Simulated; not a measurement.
# Cu5Sr, PBE: a self-consistent calculation at fixed positions

Program: an electronic-structure code (development build), plane waves with its own PAW datasets. The cell matches entry 1524108 of the Crystallography Open Database, at 1.000 times its volume per atom.

## Input

Lengths are in Å, energies in eV and positions fractional. Keys for the starting density, mixing and convergence are left out.

```yaml
crystal:
  lattice:
    - [5.261527, 0.0, 0.0]
    - [-2.630763, 4.556616, 0.0]
    - [0.0, 0.0, 4.058406]
  atoms:
    - { symbol: Cu, position: [0.3333, 0.6667, 0.0] }
    - { symbol: Cu, position: [0.6666, 0.3333, 0.0] }
    - { symbol: Sr, position: [0.0, 0.0, 0.0] }
    - { symbol: Cu, position: [0.5, 0.0, 0.5] }
    - { symbol: Cu, position: [0.5, 0.5, 0.5] }
    - { symbol: Cu, position: [0.0, 0.5, 0.5] }
kpoints:
  mp_grid: { grid: [4, 4, 5], shift: [0.0, 0.0, 0.0] }
magnetization:
  spin_polarized: false
scf:
  occupations: { method: fermi_dirac }
  lower_state_search: "off"
hamiltonian:
  pseudopotentials: { kind: paw }
  xc: pbe
basis:
  ecutwfc: 420
```

## Result

- Free energy: -36670.4453 eV per cell, -6111.7409 eV per atom (its zero depends on the PAW datasets)
- Energy extrapolated to zero smearing: -36670.3893 eV per cell
- Valence electrons: 105
- k-points at the start of the run: 21
- Spin: not polarised

Electrons near each atom are the smooth valence density's integral over a sphere (radii in Å: Cu 1.40, Sr 1.40). The spheres may overlap, only waves up to 11 Å⁻¹ are summed, and the values aren't ionic charges.

| Atom | Electrons |
|---|---|
| Cu 1 | 18.59 |
| Cu 2 | 18.59 |
| Sr 3 | 8.05 |
| Cu 4 | 18.63 |
| Cu 5 | 18.62 |
| Cu 6 | 18.62 |

Long-wave Fourier components of the smooth valence density, as its integral over the cell times exp(-iG·r), in electrons:

| h k l | d, Å | Re | Im |
|---|---|---|---|
| 1 0 0 | 4.557 | -26.8 | -0.01 |
| 1 -1 0 | 4.557 | -26.8 | -0.01 |
| 0 1 0 | 4.557 | -26.8 | 0.00 |
| 0 0 1 | 4.058 | -9.98 | 0.00 |
| 1 0 1 | 3.031 | 4.71 | 0.00 |
| 1 0 -1 | 3.031 | 4.71 | 0.00 |
| 1 -1 1 | 3.031 | 4.71 | 0.00 |
| 1 -1 -1 | 3.031 | 4.71 | 0.00 |
| 0 1 1 | 3.031 | 4.72 | 0.00 |
| 0 1 -1 | 3.031 | 4.72 | 0.00 |
| 2 -1 0 | 2.631 | 17.5 | 0.02 |
| 1 1 0 | 2.631 | 17.5 | 0.01 |
| 1 -2 0 | 2.631 | 17.5 | 0.01 |
| 2 0 0 | 2.278 | 28.0 | -0.01 |

This state isn't known to be the ground state.
